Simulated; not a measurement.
# Tm3Hg3, a composed functional: a self-consistent calculation at fixed positions

Program: an electronic-structure code (development build), plane waves with its own PAW datasets. The cell is a slab in vacuum. It was generated, and needn't be a real material.

## Input

Lengths are in Å, energies in eV and positions fractional. Keys for the starting density, mixing and convergence are left out.

```yaml
crystal:
  lattice:
    - [3.552595, 0.0, 0.0]
    - [0.006887, 3.544095, 0.0]
    - [0.0, 0.0, 20.390263]
  atoms:
    - { symbol: Tm, position: [0.499433, 0.49431, 0.13199] }
    - { symbol: Tm, position: [0.498303, 0.494789, 0.302649] }
    - { symbol: Tm, position: [0.471055, 0.514246, 0.477703] }
    - { symbol: Hg, position: [0.001911, 0.000625, 0.044326] }
    - { symbol: Hg, position: [0.985877, 0.994174, 0.21653] }
    - { symbol: Hg, position: [0.014235, 0.007993, 0.391952] }
kpoints:
  mp_grid: { grid: [5, 5, 1], shift: [0.5, 0.5, 0.0] }
magnetization:
  spin_polarized: false
scf:
  occupations: { method: fermi_dirac }
  lower_state_search: standard
hamiltonian:
  pseudopotentials: { kind: paw }
  xc: { exchange: r2scan, correlation: pbe }
basis:
  ecutwfc: 500
```

## Result

- Free energy: -80238.5656 eV per cell, -13373.0943 eV per atom (its zero depends on the PAW datasets)
- Energy extrapolated to zero smearing: -80238.1296 eV per cell
- Valence electrons: 129
- k-points at the start of the run: 13
- Spin: not polarised

Electrons near each atom are the smooth valence density's integral over a sphere (radii in Å: Tm 1.40, Hg 1.40). The spheres may overlap, only waves up to 11 Å⁻¹ are summed, and the values aren't ionic charges.

| Atom | Electrons |
|---|---|
| Tm 1 | 20.95 |
| Tm 2 | 20.94 |
| Tm 3 | 20.88 |
| Hg 4 | 18.63 |
| Hg 5 | 18.86 |
| Hg 6 | 18.84 |

Long-wave Fourier components of the smooth valence density, as the integral over the cell of the density times exp(-iG·r), in electrons:

| h k l | d, Å | Re | Im |
|---|---|---|---|
| 0 0 1 | 20.390 | -6.78 | -78.7 |
| 0 0 2 | 10.195 | 4.64 | -1.47 |
| 0 0 3 | 6.797 | -8.60 | -24.9 |
| 0 0 4 | 5.098 | 5.41 | -0.60 |
| 0 0 5 | 4.078 | -11.0 | -13.9 |
| 1 0 0 | 3.553 | -8.80 | -3.53 |
| 0 1 0 | 3.544 | -8.92 | 0.09 |
| 1 0 1 | 3.500 | 15.7 | 8.94 |
| 1 0 -1 | 3.500 | 16.3 | -0.65 |
| 0 1 1 | 3.492 | 15.4 | 3.62 |
| 0 1 -1 | 3.492 | 16.9 | -5.88 |
| 0 0 6 | 3.398 | 8.64 | 6.49 |
| 1 0 2 | 3.355 | 3.47 | -1.97 |
| 1 0 -2 | 3.355 | -1.56 | -6.54 |

This state isn't known to be the ground state. Spin polarisation was switched off, and a magnetic state may lie much lower.
